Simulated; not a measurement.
# IrBa, PBE: a self-consistent calculation at fixed positions

Program: an electronic-structure code (development build), plane waves with its own PAW datasets. The cell is a known structure type with other elements put in, at an estimated volume. It was generated, and needn't be a real material.

## Input

Lengths are in Å, energies in eV and positions fractional. Keys for the starting density, mixing and convergence are left out.

```yaml
crystal:
  lattice:
    - [0.0, 2.93053947, 2.93053947]
    - [2.93053947, 0.0, 2.93053947]
    - [2.93053947, 2.93053947, 0.0]
  atoms:
    - { symbol: Ir, position: [0.0, 0.0, 0.0], spin: 1, spin_axis: [1.0, 0.0, 0.0] }
    - { symbol: Ba, position: [0.5, 0.5, 0.5] }
kpoints:
  mp_grid: { grid: [5, 5, 5], shift: [0.0, 0.0, 0.0] }
magnetization:
  noncollinear: true
  spin_orbit: false
  spin_spiral: { q: [0.2, 0.0, 0.0] }
scf:
  occupations: { method: fermi_dirac }
hamiltonian:
  pseudopotentials: { kind: paw }
  xc: pbe
basis:
  ecutwfc: 420
```

## Result

- Free energy: -17883.2316 eV per cell, -8941.6158 eV per atom (its zero depends on the PAW datasets)
- Energy extrapolated to zero smearing: -17883.2049 eV per cell
- Valence electrons: 27
- k-points at the start of the run: 19
- Spin: spinor wavefunctions, with every site's spin moment under 0.01 μB

Electrons near each atom are the smooth valence density's integral over a sphere (radii in Å: Ir 1.40, Ba 1.40). The spheres may overlap, only waves up to 11 Å⁻¹ are summed, and the values aren't ionic charges.

| Atom | Electrons |
|---|---|
| Ir 1 | 15.99 |
| Ba 2 | 7.60 |

Long-wave Fourier components of the smooth valence density, as its integral over the cell times exp(-iG·r), in electrons:

| h k l | d, Å | Re | Im |
|---|---|---|---|
| 0 1 0 | 3.384 | 6.97 | 0.00 |
| 1 0 0 | 3.384 | 6.98 | 0.00 |
| 0 0 1 | 3.384 | 6.97 | 0.00 |
| 1 1 1 | 3.384 | 6.97 | 0.00 |
| 0 1 1 | 2.930 | 13.1 | 0.00 |
| 1 0 1 | 2.930 | 13.1 | 0.00 |
| 1 1 0 | 2.930 | 13.1 | 0.00 |
| 1 -1 0 | 2.072 | 7.19 | 0.00 |
| 0 1 -1 | 2.072 | 7.19 | 0.00 |
| 1 0 -1 | 2.072 | 7.19 | 0.00 |
| 1 2 1 | 2.072 | 7.19 | 0.00 |
| 2 1 1 | 2.072 | 7.19 | 0.00 |
| 1 1 2 | 2.072 | 7.19 | 0.00 |
| 1 -1 1 | 1.767 | 4.09 | 0.00 |

This state isn't known to be the ground state.
